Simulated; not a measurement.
# Ce2Si2O8, PBE: a self-consistent calculation at fixed positions

Program: an electronic-structure code (development build), plane waves with its own PAW datasets. The cell is strained, with displaced atoms. It was generated, and needn't be a real material.

## Input

Lengths are in Å, energies in eV and positions fractional. Keys for the starting density, mixing and convergence are left out.

```yaml
crystal:
  lattice:
    - [-3.301316, 3.472642, 3.002711]
    - [3.440516, -3.457803, 3.142349]
    - [3.505407, 3.661894, -2.986049]
  atoms:
    - { symbol: Ce, position: [0.867142, 0.138492, 0.72253] }
    - { symbol: Ce, position: [0.124935, 0.894757, 0.283505] }
    - { symbol: Si, position: [0.377287, 0.599281, 0.771438] }
    - { symbol: Si, position: [0.596602, 0.364967, 0.222957] }
    - { symbol: O, position: [0.287073, 0.221671, 0.100622] }
    - { symbol: O, position: [0.16386, 0.608287, 0.910495] }
    - { symbol: O, position: [0.614852, 0.228759, 0.417629] }
    - { symbol: O, position: [0.175031, 0.265744, 0.568228] }
    - { symbol: O, position: [0.796901, 0.803046, 0.95104] }
    - { symbol: O, position: [0.796819, 0.682949, 0.438316] }
    - { symbol: O, position: [0.340998, 0.792182, 0.575202] }
    - { symbol: O, position: [0.810786, 0.346903, 0.048943] }
kpoints:
  mp_grid: { grid: [4, 4, 4], shift: [0.0, 0.0, 0.0] }
magnetization:
  spin_polarized: false
scf:
  occupations: { method: fermi_dirac }
  lower_state_search: "off"
hamiltonian:
  pseudopotentials: { kind: paw }
  xc: pbe
basis:
  ecutwfc: 420
```

## Result

- Free energy: -18974.2269 eV per cell, -1581.1856 eV per atom (its zero depends on the PAW datasets)
- Energy extrapolated to zero smearing: -18974.2265 eV per cell
- Valence electrons: 80
- k-points at the start of the run: 36
- Spin: not polarised

Electrons near each atom are the smooth valence density's integral over a sphere (radii in Å: Ce 1.40, Si 1.40, O 0.95). The spheres may overlap, only waves up to 11 Å⁻¹ are summed, and the values aren't ionic charges.

| Atom | Electrons |
|---|---|
| Ce 1 | 9.54 |
| Ce 2 | 9.58 |
| Si 3 | 5.68 |
| Si 4 | 8.25 |
| O 5 | 5.96 |
| O 6 | 5.84 |
| O 7 | 5.88 |
| O 8 | 5.95 |
| O 9 | 5.65 |
| O 10 | 5.86 |
| O 11 | 5.67 |
| O 12 | 5.76 |

Long-wave Fourier components of the smooth valence density, as its integral over the cell times exp(-iG·r), in electrons:

| h k l | d, Å | Re | Im |
|---|---|---|---|
| 0 0 1 | 5.119 | -2.63 | -0.38 |
| 1 -1 0 | 4.831 | -0.15 | -4.07 |
| 0 1 0 | 4.702 | 2.69 | -3.39 |
| 1 0 0 | 4.658 | 9.50 | -0.31 |
| 0 1 -1 | 4.645 | -4.63 | 1.10 |
| 1 0 -1 | 4.497 | 5.79 | -1.09 |
| 1 -1 1 | 3.563 | -21.0 | -2.47 |
| 1 -1 -1 | 3.466 | 20.6 | 4.85 |
| 1 1 -1 | 3.070 | -2.05 | 3.64 |
| 1 0 1 | 2.898 | 5.38 | 4.37 |
| 0 1 1 | 2.882 | -6.60 | -1.48 |
| 0 1 -2 | 2.842 | 5.37 | 3.85 |
| 1 -2 1 | 2.785 | 6.46 | -6.15 |
| 1 0 -2 | 2.783 | 7.63 | 1.92 |

This state isn't known to be the ground state.
